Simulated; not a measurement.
# Pb2SrAl2, a composed functional: a self-consistent calculation at fixed positions

Program: an electronic-structure code (development build), plane waves with its own PAW datasets. The cell is strained, with displaced atoms. It was generated, and needn't be a real material.

## Input

Lengths are in Å, energies in eV and positions fractional. Keys for the starting density, mixing and convergence are left out.

```yaml
crystal:
  lattice:
    - [-0.063202, 4.48168, -0.02994]
    - [4.471078, -0.063202, 0.062623]
    - [2.125379, 2.246799, -5.684238]
  atoms:
    - { symbol: Pb, position: [0.398938, 0.34891, 0.259713] }
    - { symbol: Pb, position: [0.616237, 0.648544, 0.779575] }
    - { symbol: Sr, position: [0.028642, 0.003949, 0.98486] }
    - { symbol: Al, position: [0.736089, 0.239277, 0.493931] }
    - { symbol: Al, position: [0.258924, 0.75897, 0.507043] }
kpoints:
  mp_grid: { grid: [4, 4, 3], shift: [0.0, 0.0, 0.5] }
magnetization:
  spin_polarized: false
scf:
  occupations: { method: fermi_dirac }
  lower_state_search: "off"
hamiltonian:
  pseudopotentials: { kind: paw }
  xc: { exchange: r2scan, correlation: pbesol }
basis:
  ecutwfc: 500
```

## Result

- Free energy: -28516.3562 eV per cell, -5703.2712 eV per atom (its zero depends on the PAW datasets)
- Energy extrapolated to zero smearing: -28516.3321 eV per cell
- Valence electrons: 44
- k-points at the start of the run: 26
- Spin: not polarised

Electrons near each atom are the smooth valence density's integral over a sphere (radii in Å: Pb 1.40, Sr 1.40, Al 1.40). The spheres may overlap, only waves up to 11 Å⁻¹ are summed, and the values aren't ionic charges.

| Atom | Electrons |
|---|---|
| Pb 1 | 12.51 |
| Pb 2 | 12.43 |
| Sr 3 | 8.08 |
| Al 4 | 2.24 |
| Al 5 | 2.19 |

Long-wave Fourier components of the smooth valence density, as its integral over the cell times exp(-iG·r), in electrons:

| h k l | d, Å | Re | Im |
|---|---|---|---|
| 0 0 1 | 5.699 | 5.17 | 0.58 |
| 0 1 0 | 4.200 | -5.20 | -0.25 |
| 1 0 1 | 4.188 | -6.65 | 1.75 |
| 1 0 0 | 4.152 | -9.38 | -0.41 |
| 0 1 1 | 4.122 | -10.6 | 2.36 |
| 1 -1 0 | 3.209 | 19.1 | -1.67 |
| 1 1 1 | 3.120 | 19.0 | -3.09 |
| 0 1 -1 | 2.934 | 15.7 | 0.95 |
| 1 0 2 | 2.916 | 14.0 | -2.91 |
| 1 0 -1 | 2.880 | 12.6 | -0.54 |
| 0 1 2 | 2.856 | 11.1 | -0.92 |
| 0 0 2 | 2.849 | -8.92 | 4.31 |
| 1 -1 1 | 2.831 | 2.31 | 0.26 |
| 1 -1 -1 | 2.762 | 8.92 | -0.70 |

This state isn't known to be the ground state.
